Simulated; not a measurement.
# RhMn, PBE: a self-consistent calculation at fixed positions

Program: an electronic-structure code (development build), plane waves with its own PAW datasets. The cell is a known structure type with other elements put in, then strained and with its atoms displaced. It was generated, and needn't be a real material.

## Input

Lengths are in Å, energies in eV and positions fractional. Keys for the starting density, mixing and convergence are left out.

```yaml
crystal:
  lattice:
    - [2.715324, 0.004646, 0.002907]
    - [0.004646, 2.713789, 0.002029]
    - [0.002907, 0.002029, 2.72352]
  atoms:
    - { symbol: Rh, position: [0.517659, 0.505066, 0.436448] }
    - { symbol: Mn, position: [0.040505, 0.013967, 0.03149] }
kpoints:
  mp_grid: { grid: [7, 7, 7], shift: [0.0, 0.0, 0.0] }
magnetization:
  spin_polarized: false
scf:
  occupations: { method: fermi_dirac, width: 0.1123 }
  lower_state_search: "off"
hamiltonian:
  pseudopotentials: { kind: paw }
  xc: pbe
basis:
  ecutwfc: 420
```

## Result

- Free energy: -10299.1491 eV per cell, -5149.5746 eV per atom (its zero depends on the PAW datasets)
- Energy extrapolated to zero smearing: -10299.0695 eV per cell
- Valence electrons: 32
- k-points at the start of the run: 172
- Spin: not polarised

Electrons near each atom are the smooth valence density's integral over a sphere (radii in Å: Rh 1.40, Mn 1.40). The spheres may overlap, only waves up to 11 Å⁻¹ are summed, and the values aren't ionic charges.

| Atom | Electrons |
|---|---|
| Rh 1 | 17.48 |
| Mn 2 | 16.28 |

Long-wave Fourier components of the smooth valence density, as its integral over the cell times exp(-iG·r), in electrons:

| h k l | d, Å | Re | Im |
|---|---|---|---|
| 0 0 1 | 2.724 | 0.59 | -5.80 |
| 1 0 0 | 2.715 | -0.24 | -1.40 |
| 0 1 0 | 2.714 | -0.01 | -0.55 |
| 1 0 1 | 1.925 | 12.4 | -1.36 |
| 0 1 1 | 1.924 | 12.7 | 0.22 |
| 1 1 0 | 1.923 | 12.9 | -3.29 |
| 0 1 -1 | 1.921 | 12.8 | -1.81 |
| 1 0 -1 | 1.921 | 12.6 | -3.44 |
| 1 -1 0 | 1.916 | 13.2 | -1.67 |
| 1 1 1 | 1.573 | 0.69 | -3.91 |
| 1 1 -1 | 1.569 | 1.88 | 1.36 |
| 1 -1 1 | 1.567 | 1.20 | -3.27 |
| 1 -1 -1 | 1.567 | 1.81 | 2.08 |
| 0 0 2 | 1.362 | 6.03 | 0.40 |

This state isn't known to be the ground state.
